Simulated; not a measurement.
# Mn5IrTlAs2, r2SCAN +U: a self-consistent calculation at fixed positions

Program: an electronic-structure code (development build), plane waves with its own PAW datasets. The cell is a stack of two films. It was generated, and needn't be a real material.

## Input

Lengths are in Å, energies in eV and positions fractional. Keys for the starting density, mixing and convergence are left out.

```yaml
crystal:
  lattice:
    - [4.144275, -0.014489, -0.001446]
    - [-0.022173, 6.371064, -0.01624]
    - [-0.002372, -0.017403, 6.767213]
  atoms:
    - { symbol: Mn, position: [0.27544, 0.421582, 0.134121], spin: 4.5 }
    - { symbol: Ir, position: [0.698752, 0.705415, 0.193025], spin: 1.0 }
    - { symbol: Tl, position: [0.73123, 0.173364, 0.143962] }
    - { symbol: Mn, position: [0.96523, 0.763891, 0.763986], spin: 4.5 }
    - { symbol: Mn, position: [0.487766, 0.742018, 0.552443], spin: 4.5 }
    - { symbol: Mn, position: [0.867093, 0.393446, 0.527867], spin: 4.5 }
    - { symbol: Mn, position: [0.39916, 0.066881, 0.784579], spin: 4.5 }
    - { symbol: As, position: [0.915692, 0.015987, 0.470181] }
    - { symbol: As, position: [0.436003, 0.504431, 0.804743] }
kpoints:
  mp_grid: { grid: [4, 3, 3], shift: [0.0, 0.0, 0.5] }
magnetization:
  spin_polarized: true
scf:
  occupations: { method: fermi_dirac }
hamiltonian:
  pseudopotentials: { kind: paw }
  xc: r2scan
  hubbard:
    projectors: all-electron-ortho-atomic
    sites: [{ species: Mn, l: d, u_eff: 4.08 }]
basis:
  ecutwfc: 500
```

## Result

- Free energy: -52647.2881 eV per cell, -5849.6987 eV per atom (its zero depends on the PAW datasets)
- Energy extrapolated to zero smearing: -52647.2292 eV per cell
- Valence electrons: 135
- k-points at the start of the run: 19
- Spin: collinear
- Total spin moment of the cell: about 4.2 μB

Electrons near each atom are the smooth valence density's integral over a sphere (radii in Å: Mn 1.40, Ir 1.40, Tl 1.40, As 1.40). The spheres may overlap, only waves up to 11 Å⁻¹ are summed, and the values aren't ionic charges. The spin moments are the program's own, from other spheres that don't overlap.

| Atom | Electrons | Spin moment, μB |
|---|---|---|
| Mn 1 | 14.24 | 4.16 |
| Ir 2 | 15.81 | -0.05 |
| Tl 3 | 11.55 | -0.01 |
| Mn 4 | 14.21 | -4.21 |
| Mn 5 | 14.50 | 3.96 |
| Mn 6 | 13.94 | -4.36 |
| Mn 7 | 13.86 | 4.53 |
| As 8 | 14.33 | 0.00 |
| As 9 | 14.44 | -0.02 |

Long-wave Fourier components of the smooth valence density, as its integral over the cell times exp(-iG·r), in electrons:

| h k l | d, Å | Re | Im |
|---|---|---|---|
| 0 0 1 | 6.767 | -9.66 | 10.7 |
| 0 1 0 | 6.371 | -8.80 | 10.4 |
| 0 1 -1 | 4.651 | 0.24 | -12.2 |
| 0 1 1 | 4.627 | -19.2 | -3.13 |
| 1 0 0 | 4.144 | -9.69 | 14.1 |
| 1 0 -1 | 3.535 | -29.9 | -8.14 |
| 1 0 1 | 3.533 | 2.55 | -20.4 |
| 1 -1 0 | 3.485 | 16.3 | 12.3 |
| 1 1 0 | 3.463 | 2.33 | 3.57 |
| 0 0 2 | 3.384 | -11.6 | -19.1 |
| 0 2 0 | 3.185 | 1.95 | -2.33 |
| 1 -1 1 | 3.101 | 29.5 | -14.0 |
| 1 -1 -1 | 3.095 | -13.1 | -2.70 |
| 1 1 -1 | 3.087 | -9.68 | 22.5 |

This state isn't known to be the ground state.
